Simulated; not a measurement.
# Zn2Cr4S8, r2SCAN: a self-consistent calculation at fixed positions

Program: an electronic-structure code (development build), plane waves with its own PAW datasets. The cell is a slab in vacuum. It was generated, and needn't be a real material.

## Input

Lengths are in Å, energies in eV and positions fractional. Keys for the starting density, mixing and convergence are left out.

```yaml
crystal:
  lattice:
    - [7.212484, 0.0, 0.0]
    - [3.656346, 6.406676, 0.0]
    - [0.0, 0.0, 16.762179]
  atoms:
    - { symbol: Zn, position: [0.423292, 0.492932, 0.315499] }
    - { symbol: Zn, position: [0.081507, 0.155693, 0.230026] }
    - { symbol: Cr, position: [0.597112, 0.623067, 0.106383] }
    - { symbol: Cr, position: [0.74707, 0.825897, 0.274893] }
    - { symbol: Cr, position: [0.596725, 0.123218, 0.10218] }
    - { symbol: Cr, position: [0.098251, 0.631347, 0.103956] }
    - { symbol: S, position: [0.279426, 0.290452, 0.025543] }
    - { symbol: S, position: [0.769139, 0.776525, 0.030889] }
    - { symbol: S, position: [0.27719, 0.751063, 0.02253] }
    - { symbol: S, position: [0.448197, 0.9605, 0.185898] }
    - { symbol: S, position: [0.427076, 0.472582, 0.178229] }
    - { symbol: S, position: [0.912512, 0.960653, 0.185902] }
    - { symbol: S, position: [0.735363, 0.288231, 0.023257] }
    - { symbol: S, position: [0.91104, 0.494041, 0.185981] }
kpoints:
  mp_grid: { grid: [3, 3, 1], shift: [0.0, 0.0, 0.0] }
magnetization:
  spin_polarized: false
scf:
  occupations: { method: fermi_dirac }
  lower_state_search: "off"
hamiltonian:
  pseudopotentials: { kind: paw }
  xc: r2scan
basis:
  ecutwfc: 500
```

## Result

- Free energy: -27424.5054 eV per cell, -1958.8932 eV per atom (its zero depends on the PAW datasets)
- Energy extrapolated to zero smearing: -27424.0941 eV per cell
- Valence electrons: 128
- k-points at the start of the run: 5
- Spin: not polarised

Electrons near each atom are the smooth valence density's integral over a sphere (radii in Å: Zn 1.40, Cr 1.40, S 1.32). The spheres may overlap, only waves up to 11 Å⁻¹ are summed, and the values aren't ionic charges.

| Atom | Electrons |
|---|---|
| Zn 1 | 10.98 |
| Zn 2 | 11.14 |
| Cr 3 | 13.26 |
| Cr 4 | 12.94 |
| Cr 5 | 13.31 |
| Cr 6 | 13.27 |
| S 7 | 5.09 |
| S 8 | 5.25 |
| S 9 | 5.13 |
| S 10 | 5.37 |
| S 11 | 5.42 |
| S 12 | 5.37 |
| S 13 | 5.10 |
| S 14 | 5.39 |

Long-wave Fourier components of the smooth valence density, as its integral over the cell times exp(-iG·r), in electrons:

| h k l | d, Å | Re | Im |
|---|---|---|---|
| 0 0 1 | 16.762 | 60.1 | -86.2 |
| 0 0 2 | 8.381 | -14.9 | -51.3 |
| 0 1 0 | 6.407 | -9.54 | 12.4 |
| 1 1 0 | 6.306 | -2.68 | 15.5 |
| 1 0 0 | 6.264 | -13.2 | 10.6 |
| 0 1 1 | 5.984 | 4.65 | 9.16 |
| 0 1 -1 | 5.984 | -12.8 | 1.13 |
| 1 1 1 | 5.902 | 5.32 | 11.3 |
| 1 1 -1 | 5.902 | -11.0 | 4.46 |
| 1 0 1 | 5.868 | 3.14 | 12.3 |
| 1 0 -1 | 5.868 | -13.1 | -1.24 |
| 0 0 3 | 5.587 | -3.83 | -12.1 |
| 0 1 2 | 5.090 | -2.21 | 0.75 |
| 0 1 -2 | 5.090 | -11.6 | -1.69 |

This state isn't known to be the ground state.
